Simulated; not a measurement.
# In4Au2Ca2, a composed functional: a self-consistent calculation at fixed positions

Program: an electronic-structure code (development build), plane waves with its own PAW datasets. The cell is strained, with displaced atoms. It was generated, and needn't be a real material.

## Input

Lengths are in Å, energies in eV and positions fractional. Keys for the starting density, mixing and convergence are left out.

```yaml
crystal:
  lattice:
    - [4.54532, -0.071837, 0.024122]
    - [2.357255, -5.471832, -0.073401]
    - [-0.040157, -0.120812, -7.873489]
  atoms:
    - { symbol: In, position: [0.369762, 0.285357, 0.966826] }
    - { symbol: In, position: [0.634702, 0.718114, 0.458248] }
    - { symbol: In, position: [0.592066, 0.763804, 0.031265] }
    - { symbol: In, position: [0.374753, 0.274897, 0.556804] }
    - { symbol: Au, position: [0.763999, 0.4491, 0.734723] }
    - { symbol: Au, position: [0.192876, 0.59007, 0.236359] }
    - { symbol: Ca, position: [0.079432, 0.879953, 0.73818] }
    - { symbol: Ca, position: [0.924282, 0.149086, 0.23657] }
kpoints:
  mp_grid: { grid: [3, 2, 2], shift: [0, 0, 0] }
magnetization:
  spin_polarized: false
scf:
  occupations: { method: fermi_dirac, width: 0.0462 }
hamiltonian:
  pseudopotentials: { kind: paw }
  xc:
    exchange: pbe
    correlation: pbe
    exx: { coeff: 0.346, omega: 0.152 }
basis:
  ecutwfc: 420
```

## Result

The hybrid ran on the mesh above. Its free energy and density were then corrected to a 4×4×3 mesh, by adding the change that a PBE run showed between the two meshes.

- Free energy: -52359.9261 eV per cell, -6544.9908 eV per atom (its zero depends on the PAW datasets)
- Valence electrons: 110
- k-points at the start of the run: 8
- Spin: not polarised

Electrons near each atom are the smooth valence density's integral over a sphere (radii in Å: In 1.40, Au 1.40, Ca 1.40). The spheres may overlap, only waves up to 11 Å⁻¹ are summed, and the values aren't ionic charges.

| Atom | Electrons |
|---|---|
| In 1 | 11.49 |
| In 2 | 11.49 |
| In 3 | 11.46 |
| In 4 | 11.44 |
| Au 5 | 17.97 |
| Au 6 | 17.91 |
| Ca 7 | 8.38 |
| Ca 8 | 8.36 |

Long-wave Fourier components of the smooth valence density, as its integral over the cell times exp(-iG·r), in electrons:

| h k l | d, Å | Re | Im |
|---|---|---|---|
| 0 0 1 | 7.870 | 0.59 | 1.20 |
| 0 1 0 | 5.432 | -24.0 | 2.81 |
| 0 1 1 | 4.537 | 14.3 | -0.92 |
| 0 1 -1 | 4.407 | -9.55 | 1.53 |
| 1 1 0 | 4.240 | -3.27 | -0.81 |
| 1 0 0 | 4.145 | -8.84 | -0.65 |
| 0 0 2 | 3.935 | -9.45 | -8.54 |
| 1 1 1 | 3.735 | 14.9 | 2.95 |
| 1 1 -1 | 3.730 | -15.3 | 2.14 |
| 1 0 -1 | 3.701 | 13.0 | 0.08 |
| 1 0 1 | 3.635 | -15.4 | -8.15 |
| 0 1 2 | 3.235 | 8.35 | 0.84 |
| 0 1 -2 | 3.140 | 13.5 | -2.84 |
| 1 1 2 | 2.887 | -28.0 | -1.29 |

This state isn't known to be the ground state.
